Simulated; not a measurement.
# Re4Te4Se4, a composed functional: a self-consistent calculation at fixed positions

Program: an electronic-structure code (development build), plane waves with its own PAW datasets. The cell is a known structure type with other elements put in, then strained and with its atoms displaced. It was generated, and needn't be a real material.

## Input

Lengths are in Å, energies in eV and positions fractional. Keys for the starting density, mixing and convergence are left out.

```yaml
crystal:
  lattice:
    - [0.048431, 5.083117, 5.214203]
    - [5.075289, 0.090648, 5.171986]
    - [5.189919, 5.15553, -0.023982]
  atoms:
    - { symbol: Re, position: [0.098729, 0.124583, 0.086702] }
    - { symbol: Re, position: [0.109662, 0.061255, 0.700852] }
    - { symbol: Re, position: [0.701087, 0.085323, 0.12296] }
    - { symbol: Re, position: [0.114175, 0.685586, 0.101517] }
    - { symbol: Te, position: [0.374308, 0.35251, 0.379585] }
    - { symbol: Te, position: [0.389991, 0.344069, 0.892414] }
    - { symbol: Te, position: [0.864234, 0.381666, 0.36984] }
    - { symbol: Te, position: [0.391397, 0.866051, 0.365664] }
    - { symbol: Se, position: [0.860578, 0.850196, 0.876259] }
    - { symbol: Se, position: [0.881382, 0.886199, 0.39473] }
    - { symbol: Se, position: [0.39016, 0.866133, 0.876655] }
    - { symbol: Se, position: [0.858651, 0.384382, 0.890708] }
kpoints:
  mp_grid: { grid: [3, 3, 3], shift: [0.0, 0.5, 0.5] }
magnetization:
  spin_polarized: false
scf:
  occupations: { method: fermi_dirac }
  lower_state_search: "off"
hamiltonian:
  pseudopotentials: { kind: paw }
  xc:
    exchange: { pbe: { weight: 1.0, kappa: 1.153, mu: 0.2412 } }
    correlation: { pbe: { weight: 1.0, beta: 0.0885 } }
basis:
  ecutwfc: 420
```

## Result

- Free energy: -93495.9042 eV per cell, -7791.3254 eV per atom (its zero depends on the PAW datasets)
- Energy extrapolated to zero smearing: -93495.8739 eV per cell
- Valence electrons: 188
- k-points at the start of the run: 14
- Spin: not polarised

Electrons near each atom are the smooth valence density's integral over a sphere (radii in Å: Re 1.40, Te 1.40, Se 1.40). The spheres may overlap, only waves up to 11 Å⁻¹ are summed, and the values aren't ionic charges.

| Atom | Electrons |
|---|---|
| Re 1 | 13.99 |
| Re 2 | 13.72 |
| Re 3 | 13.90 |
| Re 4 | 13.73 |
| Te 5 | 14.16 |
| Te 6 | 14.17 |
| Te 7 | 14.08 |
| Te 8 | 14.12 |
| Se 9 | 15.22 |
| Se 10 | 15.34 |
| Se 11 | 15.44 |
| Se 12 | 15.44 |

Long-wave Fourier components of the smooth valence density, as its integral over the cell times exp(-iG·r), in electrons:

| h k l | d, Å | Re | Im |
|---|---|---|---|
| 0 0 1 | 6.003 | 28.7 | -11.7 |
| 1 1 1 | 5.967 | 20.7 | 5.60 |
| 1 0 0 | 5.889 | 21.6 | -5.82 |
| 0 1 0 | 5.825 | 27.7 | -7.76 |
| 1 1 0 | 5.205 | 8.98 | 0.08 |
| 0 1 1 | 5.106 | 3.47 | 0.71 |
| 1 0 1 | 5.072 | 11.8 | -0.36 |
| 1 0 -1 | 3.669 | 2.41 | -0.53 |
| 1 1 2 | 3.658 | 3.85 | -2.78 |
| 2 1 1 | 3.639 | 4.14 | -8.47 |
| 0 1 -1 | 3.626 | 4.58 | -3.12 |
| 1 2 1 | 3.622 | 2.10 | -2.62 |
| 1 -1 0 | 3.542 | 2.81 | -3.61 |
| 1 1 -1 | 3.143 | -12.8 | 5.58 |

This state isn't known to be the ground state.
